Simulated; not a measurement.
# TlK, PBE: a self-consistent calculation at fixed positions

Program: an electronic-structure code (development build), plane waves with its own PAW datasets. The system is an isolated atom, molecule or cluster in a periodic box.

## Input

Lengths are in Å, energies in eV and positions fractional. Keys for the starting density, mixing and convergence are left out.

```yaml
crystal:
  lattice:
    - [11.597997, 0.0, 0.0]
    - [0.0, 10.430734, 0.0]
    - [0.0, 0.0, 7.217757]
  atoms:
    - { symbol: Tl, position: [0.776566, 0.194354, 0.368199] }
    - { symbol: K, position: [0.616771, 0.567526, 0.526949] }
kpoints:
  mp_grid: { grid: [1, 1, 1], shift: [0.0, 0.0, 0.0] }
magnetization:
  spin_polarized: false
scf:
  occupations: { method: fermi_dirac }
  lower_state_search: "off"
hamiltonian:
  pseudopotentials: { kind: paw }
  xc: pbe
basis:
  ecutwfc: 420
```

## Result

- Free energy: -12979.7820 eV per cell, -6489.8910 eV per atom (its zero depends on the PAW datasets)
- Energy extrapolated to zero smearing: -12979.6863 eV per cell
- Valence electrons: 22
- k-points at the start of the run: 1
- Spin: not polarised

Electrons near each atom are the smooth valence density's integral over a sphere (radii in Å: Tl 1.40, K 1.40). The spheres may overlap, only waves up to 11 Å⁻¹ are summed, and the values aren't ionic charges.

| Atom | Electrons |
|---|---|
| Tl 1 | 11.13 |
| K 2 | 7.78 |

Long-wave Fourier components of the smooth valence density, as its integral over the cell times exp(-iG·r), in electrons:

| h k l | d, Å | Re | Im |
|---|---|---|---|
| 1 0 0 | 11.598 | -4.24 | 17.8 |
| 0 1 0 | 10.431 | -3.55 | -8.16 |
| 1 1 0 | 7.756 | 14.7 | -5.13 |
| 1 -1 0 | 7.756 | -2.56 | 3.03 |
| 0 0 1 | 7.218 | -15.3 | -7.20 |
| 1 0 1 | 6.128 | 11.3 | -14.4 |
| 1 0 -1 | 6.128 | -2.99 | -9.92 |
| 0 1 1 | 5.935 | -3.89 | 0.17 |
| 0 1 -1 | 5.935 | 12.0 | 7.82 |
| 2 0 0 | 5.799 | -9.32 | -3.81 |
| 1 1 1 | 5.284 | -7.23 | -1.99 |
| 1 1 -1 | 5.284 | -12.2 | 12.1 |
| 1 -1 1 | 5.284 | 3.63 | 6.41 |
| 1 -1 -1 | 5.284 | -4.55 | -8.89 |

This state isn't known to be the ground state.
